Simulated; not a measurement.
# Cu2Ga2Se4, a composed functional: a self-consistent calculation at fixed positions

Program: an electronic-structure code (development build), plane waves with its own PAW datasets. The cell is a crystal's, with a point defect. It was generated, and needn't be a real material.

## Input

Lengths are in Å, energies in eV and positions fractional. Keys for the starting density, mixing and convergence are left out.

```yaml
crystal:
  lattice:
    - [-0.033012, 5.736204, 0.064709]
    - [5.599064, -0.033012, -0.030569]
    - [2.813018, 2.788109, -5.646413]
  atoms:
    - { symbol: Cu, position: [0.985446, 0.982627, 0.027807] }
    - { symbol: Ga, position: [0.709655, 0.236025, 0.524863] }
    - { symbol: Cu, position: [0.502258, 0.508347, 0.987407] }
    - { symbol: Ga, position: [0.242315, 0.74099, 0.507812] }
    - { symbol: Se, position: [0.355637, 0.369267, 0.752407] }
    - { symbol: Se, position: [0.627333, 0.122122, 0.231472] }
    - { symbol: Se, position: [0.874831, 0.86173, 0.738286] }
    - { symbol: Se, position: [0.14569, 0.604606, 0.242237] }
kpoints:
  mp_grid: { grid: [4, 4, 3], shift: [0.5, 0.0, 0.0] }
magnetization:
  spin_polarized: false
scf:
  occupations: { method: gaussian, width: 0.0388 }
  lower_state_search: "off"
hamiltonian:
  pseudopotentials: { kind: paw }
  xc: { exchange: r2scan, correlation: pbe }
basis:
  ecutwfc: 500
```

## Result

- Free energy: -42755.3606 eV per cell, -5344.4201 eV per atom (its zero depends on the PAW datasets)
- Energy extrapolated to zero smearing: -42755.3606 eV per cell
- Valence electrons: 128
- k-points at the start of the run: 24
- Spin: not polarised

Electrons near each atom are the smooth valence density's integral over a sphere (radii in Å: Cu 1.40, Ga 1.40, Se 1.40). The spheres may overlap, only waves up to 11 Å⁻¹ are summed, and the values aren't ionic charges.

| Atom | Electrons |
|---|---|
| Cu 1 | 18.47 |
| Ga 2 | 11.90 |
| Cu 3 | 18.62 |
| Ga 4 | 12.04 |
| Se 5 | 15.20 |
| Se 6 | 15.14 |
| Se 7 | 15.17 |
| Se 8 | 15.14 |

Long-wave Fourier components of the smooth valence density, as its integral over the cell times exp(-iG·r), in electrons:

| h k l | d, Å | Re | Im |
|---|---|---|---|
| 0 0 1 | 5.662 | 13.5 | 0.65 |
| 1 0 0 | 5.163 | -2.24 | -0.68 |
| 1 0 1 | 5.071 | -0.49 | -0.38 |
| 0 1 1 | 5.040 | -0.87 | -2.69 |
| 0 1 0 | 4.998 | -1.20 | 2.10 |
| 1 -1 0 | 4.029 | 12.5 | 2.44 |
| 1 1 1 | 3.983 | 12.4 | -3.51 |
| 1 -1 -1 | 3.320 | 42.9 | -40.4 |
| 1 1 0 | 3.270 | 45.4 | 51.9 |
| 1 -1 1 | 3.247 | 49.2 | 43.9 |
| 1 1 2 | 3.246 | 56.5 | -45.5 |
| 1 0 -1 | 3.186 | 1.04 | 3.92 |
| 0 1 2 | 3.145 | -0.19 | -6.66 |
| 1 0 2 | 3.121 | 2.01 | -4.18 |

This state isn't known to be the ground state.
